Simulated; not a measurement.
# Sn, PBE: a self-consistent calculation at fixed positions

Program: an electronic-structure code (development build), plane waves with its own PAW datasets. The system is an isolated atom, molecule or cluster in a periodic box.

## Input

Lengths are in Å, energies in eV and positions fractional. Keys for the starting density, mixing and convergence are left out.

```yaml
crystal:
  lattice:
    - [5.975123, 0.0, 0.0]
    - [0.0, 6.349934, 0.0]
    - [0.0, 0.0, 8.363213]
  atoms:
    - { symbol: Sn, position: [0.306997, 0.998605, 0.83306] }
kpoints:
  mp_grid: { grid: [1, 1, 1], shift: [0.0, 0.0, 0.0] }
magnetization:
  spin_polarized: false
scf:
  occupations: { method: fermi_dirac }
  lower_state_search: "off"
hamiltonian:
  pseudopotentials: { kind: paw }
  xc: pbe
basis:
  ecutwfc: 420
```

## Result

- Free energy: -6020.6119 eV per cell, -6020.6119 eV per atom (its zero depends on the PAW datasets)
- Energy extrapolated to zero smearing: -6020.4328 eV per cell
- Valence electrons: 14
- k-points at the start of the run: 1
- Spin: not polarised

Electrons near each atom are the smooth valence density's integral over a sphere (radii in Å: Sn 1.40). The spheres may overlap, only waves up to 11 Å⁻¹ are summed, and the values aren't ionic charges.

| Atom | Electrons |
|---|---|
| Sn 1 | 11.96 |

Long-wave Fourier components of the smooth valence density, as its integral over the cell times exp(-iG·r), in electrons:

| h k l | d, Å | Re | Im |
|---|---|---|---|
| 0 0 1 | 8.363 | 6.32 | 11.0 |
| 0 1 0 | 6.350 | 12.0 | 0.11 |
| 1 0 0 | 5.975 | -4.17 | -11.1 |
| 0 1 1 | 5.057 | 5.44 | 9.66 |
| 0 1 -1 | 5.057 | 5.61 | -9.56 |
| 1 0 1 | 4.862 | 6.99 | -8.45 |
| 1 0 -1 | 4.862 | -10.8 | -1.79 |
| 1 1 0 | 4.351 | -3.59 | -9.85 |
| 1 -1 0 | 4.351 | -3.76 | -9.79 |
| 0 0 2 | 4.182 | -5.00 | 8.60 |
| 1 1 1 | 3.860 | 6.29 | -7.47 |
| 1 1 -1 | 3.860 | -9.62 | -1.68 |
| 1 -1 1 | 3.860 | 6.16 | -7.59 |
| 1 -1 -1 | 3.860 | -9.65 | -1.51 |

This state isn't known to be the ground state.
